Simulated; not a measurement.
# Ba2Si2Zn2KI, a composed functional: a self-consistent calculation at fixed positions

Program: an electronic-structure code (development build), plane waves with its own PAW datasets. The cell is a stack of two films. It was generated, and needn't be a real material.

## Input

Lengths are in Å, energies in eV and positions fractional. Keys for the starting density, mixing and convergence are left out.

```yaml
crystal:
  lattice:
    - [4.673285, -0.02109, -0.007221]
    - [2.354906, -4.075599, -0.04917]
    - [-0.021227, 0.154651, 13.763384]
  atoms:
    - { symbol: Ba, position: [0.195533, 0.856968, 0.097535] }
    - { symbol: Ba, position: [0.137729, 0.857141, 0.386784] }
    - { symbol: Si, position: [0.44083, 0.233, 0.239306] }
    - { symbol: Si, position: [0.818915, 0.523846, 0.527259] }
    - { symbol: Zn, position: [0.476542, 0.224485, 0.518147] }
    - { symbol: Zn, position: [0.872485, 0.504612, 0.240497] }
    - { symbol: K, position: [0.272215, 0.773047, 0.73029] }
    - { symbol: I, position: [0.024451, 0.336564, 0.884587] }
kpoints:
  mp_grid: { grid: [5, 5, 2], shift: [0.5, 0.5, 0.5] }
magnetization:
  spin_polarized: false
scf:
  occupations: { method: gaussian, width: 0.0826 }
  lower_state_search: "off"
hamiltonian:
  pseudopotentials: { kind: paw }
  xc:
    exchange: { pbe: { weight: 1.0, kappa: 0.894, mu: 0.1174 } }
    correlation: lyp
basis:
  ecutwfc: 420
```

## Result

- Free energy: -28395.1274 eV per cell, -3549.3909 eV per atom (its zero depends on the PAW datasets)
- Energy extrapolated to zero smearing: -28395.1243 eV per cell
- Valence electrons: 78
- k-points at the start of the run: 25
- Spin: not polarised

Electrons near each atom are the smooth valence density's integral over a sphere (radii in Å: Ba 1.40, Si 1.40, Zn 1.40, K 1.40, I 1.40). The spheres may overlap, only waves up to 11 Å⁻¹ are summed, and the values aren't ionic charges.

| Atom | Electrons |
|---|---|
| Ba 1 | 7.36 |
| Ba 2 | 7.44 |
| Si 3 | 3.23 |
| Si 4 | 3.05 |
| Zn 5 | 11.14 |
| Zn 6 | 11.28 |
| K 7 | 7.83 |
| I 8 | 15.14 |

Long-wave Fourier components of the smooth valence density, as its integral over the cell times exp(-iG·r), in electrons:

| h k l | d, Å | Re | Im |
|---|---|---|---|
| 0 0 1 | 13.761 | -2.67 | -5.52 |
| 0 0 2 | 6.880 | -2.24 | 8.36 |
| 0 0 3 | 4.587 | -17.6 | 10.9 |
| 1 1 0 | 4.067 | -3.84 | -10.4 |
| 0 1 0 | 4.064 | -9.04 | -7.44 |
| 1 0 0 | 4.036 | 12.8 | -10.4 |
| 0 1 -1 | 3.922 | -9.97 | -1.49 |
| 1 1 -1 | 3.915 | -4.69 | -17.8 |
| 1 1 1 | 3.886 | -1.64 | -14.1 |
| 1 0 1 | 3.882 | 24.9 | -3.21 |
| 0 1 1 | 3.874 | 0.26 | 2.46 |
| 1 0 -1 | 3.864 | 8.87 | -0.07 |
| 0 1 -2 | 3.534 | -0.15 | -7.55 |
| 1 1 -2 | 3.522 | -8.30 | 18.6 |

This state isn't known to be the ground state.
